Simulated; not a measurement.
# SnSe4Cu2Zn, B3LYP: a self-consistent calculation at fixed positions

Program: an electronic-structure code (development build), plane waves with its own PAW datasets. The cell matches entry 1531983 of the Crystallography Open Database, at 0.998 times its volume per atom.

## Input

Lengths are in Å, energies in eV and positions fractional. Keys for the starting density, mixing and convergence are left out.

```yaml
crystal:
  lattice:
    - [0.0, 5.684612, 0.0]
    - [5.684612, 0.0, 0.0]
    - [2.842306, 2.842306, -5.665324]
  atoms:
    - { symbol: Sn, position: [0.5, 0.5, 0.0] }
    - { symbol: Se, position: [0.6301, 0.6301, 0.2572] }
    - { symbol: Se, position: [0.3699, 0.8873, 0.7428] }
    - { symbol: Se, position: [0.1127, 0.1127, 0.2572] }
    - { symbol: Se, position: [0.8873, 0.3699, 0.7428] }
    - { symbol: Cu, position: [0.75, 0.25, 0.5] }
    - { symbol: Cu, position: [0.25, 0.75, 0.5] }
    - { symbol: Zn, position: [0.0, 0.0, 0.0] }
kpoints:
  mp_grid: { grid: [2, 2, 2], shift: [0, 0, 0] }
magnetization:
  spin_polarized: false
scf:
  occupations: { method: fermi_dirac }
hamiltonian:
  pseudopotentials: { kind: paw }
  xc: b3lyp
basis:
  ecutwfc: 420
```

## Result

The hybrid ran on the mesh above. Its free energy and density were then corrected to a 4×4×3 mesh, by adding the change that a BLYP run showed between the two meshes.

- Free energy: -44550.7876 eV per cell, -5568.8485 eV per atom (its zero depends on the PAW datasets)
- Valence electrons: 128
- k-points at the start of the run: 4
- Spin: not polarised

Electrons near each atom are the smooth valence density's integral over a sphere (radii in Å: Sn 1.40, Se 1.40, Cu 1.40, Zn 1.40). The spheres may overlap, only waves up to 11 Å⁻¹ are summed, and the values aren't ionic charges.

| Atom | Electrons |
|---|---|
| Sn 1 | 12.24 |
| Se 2 | 15.17 |
| Se 3 | 15.17 |
| Se 4 | 15.17 |
| Se 5 | 15.17 |
| Cu 6 | 18.57 |
| Cu 7 | 18.57 |
| Zn 8 | 11.34 |

Long-wave Fourier components of the smooth valence density, as its integral over the cell times exp(-iG·r), in electrons:

| h k l | d, Å | Re | Im |
|---|---|---|---|
| 0 0 1 | 5.665 | -15.4 | 0.00 |
| 0 1 0 | 5.081 | 1.33 | 0.00 |
| 0 1 1 | 5.081 | 1.33 | 0.00 |
| 1 0 0 | 5.081 | 1.33 | 0.00 |
| 1 0 1 | 5.081 | 1.33 | 0.00 |
| 1 1 1 | 4.020 | -13.1 | 0.00 |
| 1 -1 0 | 4.020 | -13.1 | 0.00 |
| 1 1 0 | 3.278 | 47.9 | -46.0 |
| 1 1 2 | 3.278 | 47.9 | 46.0 |
| 1 -1 1 | 3.278 | 47.9 | -46.0 |
| 1 -1 -1 | 3.278 | 47.9 | 46.0 |
| 0 1 2 | 3.146 | -1.53 | 0.00 |
| 0 1 -1 | 3.146 | -1.53 | 0.00 |
| 1 0 2 | 3.146 | -1.53 | 0.00 |

This state isn't known to be the ground state.
